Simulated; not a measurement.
# GeCd2, PBEsol: a self-consistent calculation at fixed positions

Program: an electronic-structure code (development build), plane waves with its own PAW datasets. The cell is a known structure type with other elements put in, at an estimated volume. It was generated, and needn't be a real material.

## Input

Lengths are in Å, energies in eV and positions fractional. Keys for the starting density, mixing and convergence are left out.

```yaml
crystal:
  lattice:
    - [1.786516, 3.094332, 0.0]
    - [-1.786516, 3.094332, 0.0]
    - [0.0, 0.0, 5.787792]
  atoms:
    - { symbol: Ge, position: [0.0, 0.0, 0.0] }
    - { symbol: Cd, position: [0.3333, 0.3334, 0.25] }
    - { symbol: Cd, position: [0.3334, 0.3333, 0.75] }
kpoints:
  mp_grid: { grid: [6, 6, 3], shift: [0.0, 0.0, 0.0] }
magnetization:
  spin_polarized: false
scf:
  occupations: { method: fermi_dirac }
  lower_state_search: "off"
hamiltonian:
  pseudopotentials: { kind: paw }
  xc: pbesol
basis:
  ecutwfc: 420
```

## Result

- Free energy: -20619.6993 eV per cell, -6873.2331 eV per atom (its zero depends on the PAW datasets)
- Energy extrapolated to zero smearing: -20619.6705 eV per cell
- Valence electrons: 54
- k-points at the start of the run: 34
- Spin: not polarised

Electrons near each atom are the smooth valence density's integral over a sphere (radii in Å: Ge 1.40, Cd 1.40). The spheres may overlap, only waves up to 11 Å⁻¹ are summed, and the values aren't ionic charges.

| Atom | Electrons |
|---|---|
| Ge 1 | 13.28 |
| Cd 2 | 18.99 |
| Cd 3 | 18.99 |

Long-wave Fourier components of the smooth valence density, as its integral over the cell times exp(-iG·r), in electrons:

| h k l | d, Å | Re | Im |
|---|---|---|---|
| 0 0 1 | 5.788 | 12.4 | 0.00 |
| 0 1 0 | 3.094 | -3.85 | -23.7 |
| 1 0 0 | 3.094 | -3.85 | -23.7 |
| 1 1 0 | 3.094 | -3.84 | 23.7 |
| 0 0 2 | 2.894 | -16.7 | 0.00 |
| 0 1 1 | 2.729 | 9.11 | -0.01 |
| 0 1 -1 | 2.729 | 9.10 | -0.02 |
| 1 0 1 | 2.729 | 9.10 | -0.02 |
| 1 0 -1 | 2.729 | 9.11 | -0.01 |
| 1 1 1 | 2.729 | 9.11 | 0.02 |
| 1 1 -1 | 2.729 | 9.11 | 0.02 |
| 0 1 2 | 2.114 | 17.4 | 17.0 |
| 0 1 -2 | 2.114 | 17.4 | 17.0 |
| 1 0 2 | 2.114 | 17.4 | 17.0 |

This state isn't known to be the ground state.
